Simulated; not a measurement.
# Ce2Ir4, PBE: a self-consistent calculation at fixed positions

Program: an electronic-structure code (development build), plane waves with its own PAW datasets. The cell is a known structure type with other elements put in, then strained and with its atoms displaced. It was generated, and needn't be a real material.

## Input

Lengths are in Å, energies in eV and positions fractional. Keys for the starting density, mixing and convergence are left out.

```yaml
crystal:
  lattice:
    - [-0.046492, 3.873005, 3.746926]
    - [3.898087, -0.091937, 3.792371]
    - [3.974732, 3.995095, -0.168582]
  atoms:
    - { symbol: Ce, position: [0.011866, 0.9961, 0.989154] }
    - { symbol: Ce, position: [0.227693, 0.26159, 0.24785] }
    - { symbol: Ir, position: [0.65419, 0.627429, 0.598584] }
    - { symbol: Ir, position: [0.207193, 0.59691, 0.58939] }
    - { symbol: Ir, position: [0.627069, 0.630875, 0.123012] }
    - { symbol: Ir, position: [0.621775, 0.103527, 0.647202] }
kpoints:
  mp_grid: { grid: [4, 4, 4], shift: [0.5, 0.0, 0.0] }
magnetization:
  spin_polarized: false
scf:
  occupations: { method: fermi_dirac }
  lower_state_search: "off"
hamiltonian:
  pseudopotentials: { kind: paw }
  xc: pbe
basis:
  ecutwfc: 420
```

## Result

- Free energy: -60895.9883 eV per cell, -10149.3314 eV per atom (its zero depends on the PAW datasets)
- Energy extrapolated to zero smearing: -60895.7820 eV per cell
- Valence electrons: 92
- k-points at the start of the run: 32
- Spin: not polarised

Electrons near each atom are the smooth valence density's integral over a sphere (radii in Å: Ce 1.40, Ir 1.40). The spheres may overlap, only waves up to 11 Å⁻¹ are summed, and the values aren't ionic charges.

| Atom | Electrons |
|---|---|
| Ce 1 | 9.36 |
| Ce 2 | 9.37 |
| Ir 3 | 15.98 |
| Ir 4 | 16.05 |
| Ir 5 | 15.96 |
| Ir 6 | 15.96 |

Long-wave Fourier components of the smooth valence density, as the integral over the cell of the density times exp(-iG·r), in electrons:

| h k l | d, Å | Re | Im |
|---|---|---|---|
| 0 0 1 | 4.680 | -13.0 | 9.11 |
| 0 1 0 | 4.559 | -11.6 | 11.5 |
| 1 0 0 | 4.490 | -14.2 | 8.81 |
| 1 1 1 | 4.417 | -12.7 | -9.98 |
| 1 0 1 | 3.975 | 1.96 | -1.53 |
| 0 1 1 | 3.958 | 7.05 | 2.15 |
| 1 1 0 | 3.848 | -0.86 | -1.36 |
| 0 1 -1 | 2.844 | 8.27 | -4.79 |
| 1 1 2 | 2.814 | 7.83 | -0.44 |
| 1 0 -1 | 2.803 | 9.58 | 4.78 |
| 1 -1 0 | 2.796 | 9.80 | 6.13 |
| 1 2 1 | 2.717 | 7.41 | -0.86 |
| 2 1 1 | 2.693 | 9.04 | 7.66 |
| 1 0 2 | 2.438 | 13.4 | 13.8 |

This state isn't known to be the ground state. Spin polarisation was switched off, and a magnetic state may lie much lower.
